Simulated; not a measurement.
# Cu4Sc4O8, PBE +U: a self-consistent calculation at fixed positions

Program: an electronic-structure code (development build), plane waves with its own PAW datasets. The cell matches entry 4000158 of the Crystallography Open Database, at 1.035 times its volume per atom.

## Input

Lengths are in Å, energies in eV and positions fractional. Keys for the starting density, mixing and convergence are left out.

```yaml
crystal:
  lattice:
    - [1.62637337, 2.81713901, 0.0]
    - [-1.62647451, 2.81713901, 11.53799162]
    - [3.25284788, 0.0, 11.53799162]
  atoms:
    - { symbol: Cu, position: [0.375, 0.2917, 0.9583] }
    - { symbol: Cu, position: [0.875, 0.7917, 0.4583] }
    - { symbol: Cu, position: [0.12495, 0.20835, 0.54165] }
    - { symbol: Cu, position: [0.62495, 0.70835, 0.04165] }
    - { symbol: Sc, position: [0.0, 0.0, 0.0] }
    - { symbol: Sc, position: [0.5, 0.5, 0.5] }
    - { symbol: Sc, position: [0.25, 0.75, 0.75] }
    - { symbol: Sc, position: [0.75, 0.25, 0.25] }
    - { symbol: O, position: [0.455285, 0.211415, 0.878015] }
    - { symbol: O, position: [0.955285, 0.711415, 0.378015] }
    - { symbol: O, position: [0.205235, 0.128065, 0.461365] }
    - { symbol: O, position: [0.705235, 0.628065, 0.961365] }
    - { symbol: O, position: [0.294715, 0.371985, 0.038585] }
    - { symbol: O, position: [0.794715, 0.871985, 0.538585] }
    - { symbol: O, position: [0.044765, 0.288635, 0.621935] }
    - { symbol: O, position: [0.544765, 0.788635, 0.121935] }
kpoints:
  mp_grid: { grid: [6, 4, 4], shift: [0.5, 0.5, 0.5] }
magnetization:
  spin_polarized: true
scf:
  occupations: { method: fermi_dirac, width: 0.0415 }
hamiltonian:
  pseudopotentials: { kind: paw }
  xc: pbe
  hubbard:
    projectors: all-electron-ortho-atomic
    sites: [{ species: Cu, l: d, u_eff: 5.51 }]
basis:
  ecutwfc: 420
```

## Result

- Free energy: -39598.6965 eV per cell, -2474.9185 eV per atom (its zero depends on the PAW datasets)
- Energy extrapolated to zero smearing: -39598.6965 eV per cell
- Valence electrons: 168
- k-points at the start of the run: 48
- Spin: collinear, with every site's spin moment under 0.01 μB

Electrons near each atom are the smooth valence density's integral over a sphere (radii in Å: Cu 1.40, Sc 1.40, O 0.95). The spheres may overlap, only waves up to 11 Å⁻¹ are summed, and the values aren't ionic charges.

| Atom | Electrons |
|---|---|
| Cu 1 | 18.94 |
| Cu 2 | 18.94 |
| Cu 3 | 18.94 |
| Cu 4 | 18.94 |
| Sc 5 | 9.88 |
| Sc 6 | 9.88 |
| Sc 7 | 9.88 |
| Sc 8 | 9.88 |
| O 9 | 5.74 |
| O 10 | 5.74 |
| O 11 | 5.74 |
| O 12 | 5.74 |
| O 13 | 5.74 |
| O 14 | 5.74 |
| O 15 | 5.74 |
| O 16 | 5.74 |

Long-wave Fourier components of the smooth valence density, as its integral over the cell times exp(-iG·r), in electrons:

| h k l | d, Å | Re | Im |
|---|---|---|---|
| 0 2 2 | 5.769 | -14.2 | 0.00 |
| 0 4 4 | 2.885 | 59.9 | 0.00 |
| 1 1 0 | 2.817 | -21.9 | 0.00 |
| 0 1 -1 | 2.817 | -21.9 | 0.01 |
| 1 0 1 | 2.817 | -21.9 | -0.01 |
| 1 0 -1 | 2.737 | -63.9 | 0.00 |
| 1 2 1 | 2.737 | 63.9 | 0.00 |
| 0 0 2 | 2.737 | 63.9 | 0.02 |
| 0 2 0 | 2.737 | -63.9 | 0.02 |
| 1 1 2 | 2.737 | -63.9 | -0.02 |
| 1 -1 0 | 2.737 | 63.9 | 0.02 |
| 1 3 2 | 2.531 | 41.4 | 0.00 |
| 1 -1 -2 | 2.531 | 41.4 | 0.01 |
| 0 1 3 | 2.531 | 41.4 | 0.01 |

This state isn't known to be the ground state.
